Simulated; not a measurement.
# BeY, PBE: a self-consistent calculation at fixed positions

Program: an electronic-structure code (development build), plane waves with its own PAW datasets. The cell is a known structure type with other elements put in, at an estimated volume. It was generated, and needn't be a real material.

## Input

Lengths are in Å, energies in eV and positions fractional. Keys for the starting density, mixing and convergence are left out.

```yaml
crystal:
  lattice:
    - [0.0, 2.570913, 2.570913]
    - [2.570913, 0.0, 2.570913]
    - [2.570913, 2.570913, 0.0]
  atoms:
    - { symbol: Be, position: [0.5, 0.5, 0.5] }
    - { symbol: "Y", position: [0.0, 0.0, 0.0] }
kpoints:
  mp_grid: { grid: [6, 6, 6], shift: [0.0, 0.0, 0.0] }
magnetization:
  spin_polarized: false
scf:
  occupations: { method: gaussian, width: 0.0636 }
  lower_state_search: "off"
hamiltonian:
  pseudopotentials: { kind: paw }
  xc: pbe
basis:
  ecutwfc: 420
```

## Result

- Free energy: -3939.6427 eV per cell, -1969.8214 eV per atom (its zero depends on the PAW datasets)
- Energy extrapolated to zero smearing: -3939.6386 eV per cell
- Valence electrons: 13
- k-points at the start of the run: 16
- Spin: not polarised

Electrons near each atom are the smooth valence density's integral over a sphere (radii in Å: Be 1.31, Y 1.40). The spheres may overlap, only waves up to 11 Å⁻¹ are summed, and the values aren't ionic charges.

| Atom | Electrons |
|---|---|
| Be 1 | 2.01 |
| Y 2 | 9.14 |

Long-wave Fourier components of the smooth valence density, as its integral over the cell times exp(-iG·r), in electrons:

| h k l | d, Å | Re | Im |
|---|---|---|---|
| 0 1 0 | 2.969 | 4.65 | 0.00 |
| 1 0 0 | 2.969 | 4.65 | 0.00 |
| 0 0 1 | 2.969 | 4.65 | 0.00 |
| 1 1 1 | 2.969 | 4.65 | 0.00 |
| 0 1 1 | 2.571 | 4.59 | 0.00 |
| 1 0 1 | 2.571 | 4.59 | 0.00 |
| 1 1 0 | 2.571 | 4.59 | 0.00 |
| 1 -1 0 | 1.818 | 2.32 | 0.00 |
| 0 1 -1 | 1.818 | 2.32 | 0.00 |
| 1 0 -1 | 1.818 | 2.32 | 0.00 |
| 1 2 1 | 1.818 | 2.32 | 0.00 |
| 2 1 1 | 1.818 | 2.32 | 0.00 |
| 1 1 2 | 1.818 | 2.32 | 0.00 |
| 0 2 1 | 1.550 | 1.51 | 0.00 |

This state isn't known to be the ground state.
